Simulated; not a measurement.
# Ni2Ta, HSE06: a self-consistent calculation at fixed positions

Program: an electronic-structure code (development build), plane waves with its own PAW datasets. The cell is strained, with displaced atoms. It was generated, and needn't be a real material.

## Input

Lengths are in Å, energies in eV and positions fractional. Keys for the starting density, mixing and convergence are left out.

```yaml
crystal:
  lattice:
    - [-0.009636, 3.042903, 0.003458]
    - [3.084093, -0.009636, -0.034465]
    - [1.580419, 1.5123, -3.781328]
  atoms:
    - { symbol: Ni, position: [0.299896, 0.29916, 0.373528], spin: 2.0 }
    - { symbol: Ni, position: [0.650904, 0.675744, 0.674566], spin: 2.0 }
    - { symbol: Ta, position: [0.989129, 0.012764, 0.01402] }
kpoints:
  mp_grid: { grid: [4, 4, 3], shift: [0, 0, 0] }
magnetization:
  spin_polarized: true
scf:
  occupations: { method: cold, width: 0.0734 }
hamiltonian:
  pseudopotentials: { kind: paw }
  xc: hse06
basis:
  ecutwfc: 420
```

## Result

The hybrid ran on the mesh above. Its free energy and density were then corrected to a 6×6×5 mesh, by adding the change that a PBE run showed between the two meshes.

- Free energy: -21608.6420 eV per cell, -7202.8807 eV per atom (its zero depends on the PAW datasets)
- Valence electrons: 49
- k-points at the start of the run: 26
- Spin: collinear, with every site's spin moment under 0.01 μB

Electrons near each atom are the smooth valence density's integral over a sphere (radii in Å: Ni 1.38, Ta 1.40). The spheres may overlap, only waves up to 11 Å⁻¹ are summed, and the values aren't ionic charges.

| Atom | Electrons |
|---|---|
| Ni 1 | 18.42 |
| Ni 2 | 18.45 |
| Ta 3 | 11.57 |

Long-wave Fourier components of the smooth valence density, as the integral over the cell of the density times exp(-iG·r), in electrons:

| h k l | d, Å | Re | Im |
|---|---|---|---|
| 0 0 1 | 3.765 | -9.19 | 1.92 |
| 0 1 1 | 2.876 | -8.10 | -0.01 |
| 0 1 0 | 2.831 | -4.01 | -1.29 |
| 1 0 0 | 2.823 | -5.84 | -1.44 |
| 1 0 1 | 2.819 | -6.21 | -0.16 |
| 1 -1 0 | 2.173 | 26.3 | 2.28 |
| 1 1 1 | 2.159 | 26.1 | 1.44 |
| 0 1 2 | 1.969 | 23.3 | -5.40 |
| 1 0 -1 | 1.938 | 22.3 | 6.56 |
| 1 0 2 | 1.934 | 23.0 | -3.31 |
| 0 1 -1 | 1.925 | 22.3 | 4.52 |
| 1 -1 -1 | 1.896 | -7.09 | -1.61 |
| 1 1 2 | 1.885 | -7.13 | 0.13 |
| 0 0 2 | 1.883 | -3.16 | 1.38 |

This state isn't known to be the ground state.
